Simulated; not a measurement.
# Sr2H2I2, a composed functional: a self-consistent calculation at fixed positions

Program: an electronic-structure code (development build), plane waves with its own PAW datasets. The cell is a known structure type with other elements put in, at an estimated volume, with no exact symmetry. It was generated, and needn't be a real material.

## Input

Lengths are in Å, energies in eV and positions fractional. Keys for the starting density, mixing and convergence are left out.

```yaml
crystal:
  lattice:
    - [4.27089043, 0.06358168, 0.00129921]
    - [0.06358168, 4.23517072, -0.04007998]
    - [0.00251073, -0.07748192, 8.31015958]
  atoms:
    - { symbol: Sr, position: [0.022866, 0.499892, 0.192632] }
    - { symbol: Sr, position: [0.483201, 0.962994, 0.834562] }
    - { symbol: H, position: [0.015806, 0.003065, 0.018041] }
    - { symbol: H, position: [0.504715, 0.434259, 0.025494] }
    - { symbol: I, position: [0.07824, 0.495891, 0.684269] }
    - { symbol: I, position: [0.487941, 0.960069, 0.286827] }
kpoints:
  mp_grid: { grid: [4, 4, 2], shift: [0.5, 0.0, 0.0] }
magnetization:
  spin_polarized: false
scf:
  occupations: { method: fermi_dirac }
  lower_state_search: "off"
hamiltonian:
  pseudopotentials: { kind: paw }
  xc:
    exchange: { pbe: { weight: 1.0, kappa: 0.978, mu: 0.1279 } }
    correlation: pbe
basis:
  ecutwfc: 420
```

## Result

- Free energy: -21869.8440 eV per cell, -3644.9740 eV per atom (its zero depends on the PAW datasets)
- Energy extrapolated to zero smearing: -21869.8440 eV per cell
- Valence electrons: 56
- k-points at the start of the run: 16
- Spin: not polarised

Electrons near each atom are the smooth valence density's integral over a sphere (radii in Å: Sr 1.40, H 0.66, I 1.40). The spheres may overlap, only waves up to 11 Å⁻¹ are summed, and the values aren't ionic charges.

| Atom | Electrons |
|---|---|
| Sr 1 | 8.11 |
| Sr 2 | 8.06 |
| H 3 | 0.61 |
| H 4 | 0.61 |
| I 5 | 15.19 |
| I 6 | 15.23 |

Long-wave Fourier components of the smooth valence density, as its integral over the cell times exp(-iG·r), in electrons:

| h k l | d, Å | Re | Im |
|---|---|---|---|
| 0 0 1 | 8.309 | -0.36 | -1.85 |
| 1 0 0 | 4.269 | -1.52 | -8.80 |
| 0 1 0 | 4.233 | -0.52 | 3.95 |
| 0 0 2 | 4.154 | -25.9 | -2.82 |
| 0 1 -1 | 3.801 | 1.05 | 11.8 |
| 1 0 1 | 3.799 | 1.71 | 12.9 |
| 1 0 -1 | 3.796 | -6.50 | -9.27 |
| 0 1 1 | 3.744 | 4.99 | -12.3 |
| 1 1 0 | 3.052 | -26.4 | 0.63 |
| 0 1 -2 | 2.993 | 1.83 | -21.8 |
| 1 0 2 | 2.979 | -1.40 | -13.3 |
| 1 0 -2 | 2.976 | 4.95 | 22.6 |
| 1 -1 0 | 2.962 | -26.0 | 7.53 |
| 0 1 2 | 2.938 | -2.82 | 15.6 |

This state isn't known to be the ground state.
